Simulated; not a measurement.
# In2Tb4, PBE: a self-consistent calculation at fixed positions

Program: an electronic-structure code (development build), plane waves with its own PAW datasets. The cell matches entry 1539393 of the Crystallography Open Database, at 1.041 times its volume per atom.

## Input

Lengths are in Å, energies in eV and positions fractional. Keys for the starting density, mixing and convergence are left out.

```yaml
crystal:
  lattice:
    - [5.43175463, 0.0, 0.0]
    - [-2.71587732, 4.70404139, 0.0]
    - [0.0, 0.0, 6.79982716]
  atoms:
    - { symbol: In, position: [0.3333, 0.6667, 0.25] }
    - { symbol: In, position: [0.6666, 0.3333, 0.75] }
    - { symbol: Tb, position: [0.3333, 0.6667, 0.75], spin: 6.0 }
    - { symbol: Tb, position: [0.6666, 0.3333, 0.25], spin: -6.0 }
    - { symbol: Tb, position: [0.0, 0.0, 0.0], spin: 6.0 }
    - { symbol: Tb, position: [0.0, 0.0, 0.5], spin: -6.0 }
kpoints:
  mp_grid: { grid: [4, 4, 3], shift: [0.0, 0.0, 0.0] }
magnetization:
  spin_polarized: true
scf:
  occupations: { method: tetrahedron }
hamiltonian:
  pseudopotentials: { kind: paw }
  xc: pbe
basis:
  ecutwfc: 420
```

## Result

- Free energy: -50972.7193 eV per cell, -8495.4532 eV per atom (its zero depends on the PAW datasets)
- Valence electrons: 102
- k-points at the start of the run: 26
- Spin: collinear
- Total spin moment of the cell: about 0.0 μB

Electrons near each atom are the smooth valence density's integral over a sphere (radii in Å: In 1.40, Tb 1.40). The spheres may overlap, only waves up to 11 Å⁻¹ are summed, and the values aren't ionic charges. The spin moments are the program's own, from other spheres that don't overlap.

| Atom | Electrons | Spin moment, μB |
|---|---|---|
| In 1 | 11.55 | 0.00 |
| In 2 | 11.55 | 0.00 |
| Tb 3 | 16.75 | 5.86 |
| Tb 4 | 16.75 | -5.86 |
| Tb 5 | 16.74 | 5.90 |
| Tb 6 | 16.74 | -5.90 |

Long-wave Fourier components of the smooth valence density, as its integral over the cell times exp(-iG·r), in electrons:

| h k l | d, Å | Re | Im |
|---|---|---|---|
| 0 1 0 | 4.704 | 4.75 | 0.00 |
| 1 -1 0 | 4.704 | 4.73 | -0.01 |
| 1 0 0 | 4.704 | 4.74 | -0.01 |
| 0 1 1 | 3.869 | -7.59 | 0.00 |
| 0 1 -1 | 3.869 | 7.60 | 0.00 |
| 1 -1 1 | 3.869 | -7.57 | 0.00 |
| 1 -1 -1 | 3.869 | 7.57 | 0.01 |
| 1 0 1 | 3.869 | 7.59 | 0.00 |
| 1 0 -1 | 3.869 | -7.60 | -0.01 |
| 0 0 2 | 3.400 | -16.9 | 0.01 |
| 0 1 2 | 2.756 | 39.1 | 0.00 |
| 0 1 -2 | 2.756 | 39.1 | 0.00 |
| 1 -1 2 | 2.756 | 39.1 | 0.01 |
| 1 -1 -2 | 2.756 | 39.1 | 0.01 |

This state isn't known to be the ground state. An open f shell has many self-consistent states, and a run often ends in a higher one.
